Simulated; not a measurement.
# Ag2As4Ce2, r2SCAN +U: a self-consistent calculation at fixed positions

Program: an electronic-structure code (development build), plane waves with its own PAW datasets. The cell matches entry 1525868 of the Crystallography Open Database, at 1.006 times its volume per atom.

## Input

Lengths are in Å, energies in eV and positions fractional. Keys for the starting density, mixing and convergence are left out.

```yaml
crystal:
  lattice:
    - [4.08589776, 0.0, 0.0]
    - [0.0, 4.08589776, 0.0]
    - [0.0, 0.0, 10.54736175]
  atoms:
    - { symbol: Ag, position: [0.75, 0.25, 0.0] }
    - { symbol: Ag, position: [0.25, 0.75, 0.0] }
    - { symbol: As, position: [0.25, 0.25, 0.1747] }
    - { symbol: As, position: [0.75, 0.75, 0.8253] }
    - { symbol: Ce, position: [0.25, 0.25, 0.7293], spin: 1.0 }
    - { symbol: Ce, position: [0.75, 0.75, 0.2707], spin: -1.0 }
    - { symbol: As, position: [0.75, 0.25, 0.5] }
    - { symbol: As, position: [0.25, 0.75, 0.5] }
kpoints:
  mp_grid: { grid: [5, 5, 2], shift: [0.0, 0.0, 0.0] }
magnetization:
  spin_polarized: true
scf:
  occupations: { method: gaussian, width: 0.0936 }
hamiltonian:
  pseudopotentials: { kind: paw }
  xc: r2scan
  hubbard:
    projectors: all-electron-ortho-atomic
    sites: [{ species: Ce, l: f, u_eff: 2.65 }]
basis:
  ecutwfc: 500
```

## Result

- Free energy: -47852.0836 eV per cell, -5981.5104 eV per atom (its zero depends on the PAW datasets)
- Energy extrapolated to zero smearing: -47852.0780 eV per cell
- Valence electrons: 122
- k-points at the start of the run: 26 (the crystal's symmetry wasn't imposed)
- Spin: collinear
- Total spin moment of the cell: about 0.0 μB

Electrons near each atom are the smooth valence density's integral over a sphere (radii in Å: Ag 1.40, As 1.40, Ce 1.40). The spheres may overlap, only waves up to 11 Å⁻¹ are summed, and the values aren't ionic charges. The spin moments are the program's own, from other spheres that don't overlap.

| Atom | Electrons | Spin moment, μB |
|---|---|---|
| Ag 1 | 18.17 | 0.00 |
| Ag 2 | 18.17 | 0.00 |
| As 3 | 14.20 | 0.01 |
| As 4 | 14.20 | -0.01 |
| Ce 5 | 9.31 | 0.99 |
| Ce 6 | 9.31 | -0.99 |
| As 7 | 13.94 | 0.00 |
| As 8 | 13.94 | 0.00 |

Long-wave Fourier components of the smooth valence density, as the integral over the cell of the density times exp(-iG·r), in electrons:

| h k l | d, Å | Re | Im |
|---|---|---|---|
| 0 0 1 | 10.547 | 18.1 | 0.00 |
| 0 0 2 | 5.274 | 27.2 | 0.00 |
| 0 1 1 | 3.810 | -8.07 | 0.00 |
| 0 1 -1 | 3.810 | 8.07 | 0.00 |
| 1 0 1 | 3.810 | -8.07 | 0.00 |
| 1 0 -1 | 3.810 | 8.07 | 0.00 |
| 0 0 3 | 3.516 | -11.6 | 0.00 |
| 0 1 2 | 3.230 | -19.8 | 0.00 |
| 0 1 -2 | 3.230 | 19.8 | 0.00 |
| 1 0 2 | 3.230 | -19.8 | 0.00 |
| 1 0 -2 | 3.230 | 19.8 | 0.00 |
| 1 1 0 | 2.889 | 16.2 | 0.00 |
| 1 -1 0 | 2.889 | -16.1 | 0.00 |
| 1 1 1 | 2.787 | -2.93 | 0.00 |

This state isn't known to be the ground state. An open f shell has many self-consistent states, and a run often ends in a higher one.
